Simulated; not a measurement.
# Si4Ir4, r2SCAN +U: a self-consistent calculation at fixed positions

Program: an electronic-structure code (development build), plane waves with its own PAW datasets. The cell matches entry 1527672 of the Crystallography Open Database, at 0.988 times its volume per atom.

## Input

Lengths are in Å, energies in eV and positions fractional. Keys for the starting density, mixing and convergence are left out.

```yaml
crystal:
  lattice:
    - [5.53618119, 0.0, 0.0]
    - [0.0, 3.19839471, 0.0]
    - [0.0, 0.0, 6.24837435]
  atoms:
    - { symbol: Si, position: [0.19, 0.25, 0.57] }
    - { symbol: Si, position: [0.31, 0.75, 0.07] }
    - { symbol: Si, position: [0.69, 0.25, 0.93] }
    - { symbol: Si, position: [0.81, 0.75, 0.43] }
    - { symbol: Ir, position: [0.005, 0.25, 0.2] }
    - { symbol: Ir, position: [0.495, 0.75, 0.7] }
    - { symbol: Ir, position: [0.505, 0.25, 0.3] }
    - { symbol: Ir, position: [0.995, 0.75, 0.8] }
kpoints:
  mp_grid: { grid: [3, 6, 3], shift: [0.5, 0.0, 0.5] }
magnetization:
  spin_polarized: false
scf:
  occupations: { method: gaussian, width: 0.0177 }
  lower_state_search: "off"
hamiltonian:
  pseudopotentials: { kind: paw }
  xc: r2scan
  hubbard:
    projectors: all-electron-ortho-atomic
    sites: [{ species: Ir, l: d, u_eff: 3.96 }]
basis:
  ecutwfc: 500
```

## Result

- Free energy: -50345.4023 eV per cell, -6293.1753 eV per atom (its zero depends on the PAW datasets)
- Energy extrapolated to zero smearing: -50345.4017 eV per cell
- Valence electrons: 84
- k-points at the start of the run: 16
- Spin: not polarised

Electrons near each atom are the smooth valence density's integral over a sphere (radii in Å: Si 1.40, Ir 1.40). The spheres may overlap, only waves up to 11 Å⁻¹ are summed, and the values aren't ionic charges.

| Atom | Electrons |
|---|---|
| Si 1 | 3.99 |
| Si 2 | 3.99 |
| Si 3 | 3.99 |
| Si 4 | 3.99 |
| Ir 5 | 16.51 |
| Ir 6 | 16.51 |
| Ir 7 | 16.51 |
| Ir 8 | 16.51 |

Eigenvalues of the Hubbard occupation matrices (for one spin):

- Ir 5 5d: 0.76 0.77 0.80 0.90 0.91
- Ir 6 5d: 0.76 0.77 0.80 0.90 0.91
- Ir 7 5d: 0.76 0.77 0.80 0.90 0.91
- Ir 8 5d: 0.76 0.77 0.80 0.90 0.91

Long-wave Fourier components of the smooth valence density, as its integral over the cell times exp(-iG·r), in electrons:

| h k l | d, Å | Re | Im |
|---|---|---|---|
| 1 0 1 | 4.144 | 13.1 | 0.00 |
| 1 0 -1 | 4.144 | 13.1 | 0.00 |
| 0 0 2 | 3.124 | -31.0 | 0.00 |
| 0 1 1 | 2.847 | -34.7 | 0.00 |
| 0 1 -1 | 2.847 | 34.7 | 0.00 |
| 2 0 0 | 2.768 | 34.7 | 0.00 |
| 1 0 2 | 2.721 | -2.71 | 0.00 |
| 1 0 -2 | 2.721 | 2.71 | 0.00 |
| 1 1 1 | 2.532 | 1.49 | 0.00 |
| 1 1 -1 | 2.532 | 1.49 | 0.00 |
| 1 -1 1 | 2.532 | -1.49 | 0.00 |
| 1 -1 -1 | 2.532 | -1.49 | 0.00 |
| 2 0 1 | 2.531 | -1.34 | 0.00 |
| 2 0 -1 | 2.531 | 1.34 | 0.00 |

This state isn't known to be the ground state.
